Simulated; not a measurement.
# Pb2Ti2O6, PBE +U: a self-consistent calculation at fixed positions

Program: an electronic-structure code (development build), plane waves with its own PAW datasets. The cell matches entry 9011193 of the Crystallography Open Database, at 0.987 times its volume per atom.

## Input

Lengths are in Å, energies in eV and positions fractional. Keys for the starting density, mixing and convergence are left out.

```yaml
crystal:
  lattice:
    - [3.95211446, 0.0, 3.95211446]
    - [0.0, 3.95211446, 0.0]
    - [3.95211446, 0.0, -3.95211446]
  atoms:
    - { symbol: Pb, position: [0.0, 0.0, 0.0] }
    - { symbol: Pb, position: [0.5, 0.0, 0.5] }
    - { symbol: Ti, position: [0.0, 0.5, 0.5] }
    - { symbol: Ti, position: [0.5, 0.5, 0.0] }
    - { symbol: O, position: [0.25, 0.5, 0.25] }
    - { symbol: O, position: [0.75, 0.5, 0.75] }
    - { symbol: O, position: [0.0, 0.0, 0.5] }
    - { symbol: O, position: [0.5, 0.0, 0.0] }
    - { symbol: O, position: [0.25, 0.5, 0.75] }
    - { symbol: O, position: [0.75, 0.5, 0.25] }
kpoints:
  mp_grid: { grid: [3, 5, 3], shift: [0.5, 0.0, 0.5] }
magnetization:
  spin_polarized: true
scf:
  occupations: { method: cold, width: 0.0763 }
hamiltonian:
  pseudopotentials: { kind: paw }
  xc: pbe
  hubbard:
    projectors: all-electron-ortho-atomic
    sites: [{ species: Ti, l: d, u_eff: 3.83 }]
basis:
  ecutwfc: 420
```

## Result

- Free energy: -32218.1795 eV per cell, -3221.8180 eV per atom (its zero depends on the PAW datasets)
- Energy extrapolated to zero smearing: -32218.1795 eV per cell
- Valence electrons: 88
- k-points at the start of the run: 9
- Spin: collinear, with every site's spin moment under 0.01 μB

Electrons near each atom are the smooth valence density's integral over a sphere (radii in Å: Pb 1.40, Ti 1.40, O 0.95). The spheres may overlap, only waves up to 11 Å⁻¹ are summed, and the values aren't ionic charges.

| Atom | Electrons |
|---|---|
| Pb 1 | 11.78 |
| Pb 2 | 11.78 |
| Ti 3 | 11.75 |
| Ti 4 | 11.75 |
| O 5 | 5.71 |
| O 6 | 5.71 |
| O 7 | 5.71 |
| O 8 | 5.71 |
| O 9 | 5.71 |
| O 10 | 5.71 |

Long-wave Fourier components of the smooth valence density, as its integral over the cell times exp(-iG·r), in electrons:

| h k l | d, Å | Re | Im |
|---|---|---|---|
| 0 1 0 | 3.952 | -8.59 | 0.00 |
| 1 0 1 | 3.952 | -8.59 | 0.00 |
| 1 0 -1 | 3.952 | -8.59 | 0.00 |
| 0 0 2 | 2.795 | 18.6 | 0.00 |
| 1 1 1 | 2.795 | 18.6 | 0.00 |
| 1 1 -1 | 2.795 | 18.6 | 0.00 |
| 1 -1 1 | 2.795 | 18.6 | 0.00 |
| 1 -1 -1 | 2.795 | 18.6 | 0.00 |
| 2 0 0 | 2.795 | 18.6 | 0.00 |
| 0 1 2 | 2.282 | 21.1 | 0.00 |
| 0 1 -2 | 2.282 | 21.1 | 0.00 |
| 2 1 0 | 2.282 | 21.1 | 0.00 |
| 2 -1 0 | 2.282 | 21.1 | 0.00 |
| 0 2 0 | 1.976 | 35.7 | 0.00 |

This state isn't known to be the ground state.
